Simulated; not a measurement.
# LaCuGa3, PBE +U with spin-orbit coupling: a self-consistent calculation at fixed positions

Program: an electronic-structure code (development build), plane waves with its own PAW datasets. The cell is strained, with displaced atoms. It was generated, and needn't be a real material.

## Input

Lengths are in Å, energies in eV and positions fractional. Keys for the starting density, mixing and convergence are left out.

```yaml
crystal:
  lattice:
    - [0.008569, 4.255371, 0.013204]
    - [4.35106, 0.008569, -0.029171]
    - [2.215389, 2.115867, -5.37776]
  atoms:
    - { symbol: La, position: [0.15418, 0.141093, 0.748853] }
    - { symbol: Cu, position: [0.497046, 0.59156, 0.94776], spin: 1, spin_axis: [0.35795, 0.34187, -0.86891] }
    - { symbol: Ga, position: [0.937697, 0.34373, 0.262648] }
    - { symbol: Ga, position: [0.429638, 0.874827, 0.229838] }
    - { symbol: Ga, position: [0.760312, 0.716225, 0.443775] }
kpoints:
  mp_grid: { grid: [5, 5, 4], shift: [0.0, 0.0, 0.5] }
magnetization:
  noncollinear: true
  spin_orbit: true
scf:
  occupations: { method: gaussian, width: 0.068 }
hamiltonian:
  pseudopotentials: { kind: paw_fr }
  xc: pbe
  hubbard:
    projectors: all-electron-ortho-atomic
    sites: [{ species: Cu, l: d, u_eff: 1.56 }]
basis:
  ecutwfc: 420
```

## Result

- Free energy: -24231.1984 eV per cell, -4846.2397 eV per atom (its zero depends on the PAW datasets)
- Energy extrapolated to zero smearing: -24231.1952 eV per cell
- Valence electrons: 69
- k-points at the start of the run: 100
- Spin: spinor wavefunctions, with every site's spin moment under 0.01 μB

Electrons near each atom are the smooth valence density's integral over a sphere (radii in Å: La 1.40, Cu 1.40, Ga 1.40). The spheres may overlap, only waves up to 11 Å⁻¹ are summed, and the values aren't ionic charges.

| Atom | Electrons |
|---|---|
| La 1 | 8.19 |
| Cu 2 | 18.55 |
| Ga 3 | 12.18 |
| Ga 4 | 12.26 |
| Ga 5 | 12.44 |

Eigenvalues of the Hubbard occupation matrices (spin and orbital together):

- Cu 2 3d: 0.97 0.97 0.97 0.97 0.97 0.97 0.98 0.98 0.98 0.98

Long-wave Fourier components of the smooth valence density, as its integral over the cell times exp(-iG·r), in electrons:

| h k l | d, Å | Re | Im |
|---|---|---|---|
| 0 0 1 | 5.369 | 6.25 | -13.3 |
| 0 1 1 | 4.051 | -5.46 | -0.92 |
| 0 1 0 | 4.014 | -10.5 | 13.2 |
| 1 0 0 | 3.964 | -12.0 | 4.75 |
| 1 0 1 | 3.948 | -9.88 | -13.3 |
| 1 1 1 | 3.048 | 8.40 | 4.48 |
| 1 -1 0 | 3.036 | 8.69 | 13.6 |
| 0 1 2 | 2.783 | -21.7 | 5.68 |
| 1 0 -1 | 2.748 | -20.8 | -6.09 |
| 0 1 -1 | 2.746 | -10.2 | 2.93 |
| 1 0 2 | 2.731 | -19.7 | 4.38 |
| 0 0 2 | 2.685 | -2.34 | 13.1 |
| 1 -1 -1 | 2.658 | -1.90 | -9.42 |
| 1 1 2 | 2.656 | 12.6 | 14.3 |

This state isn't known to be the ground state.
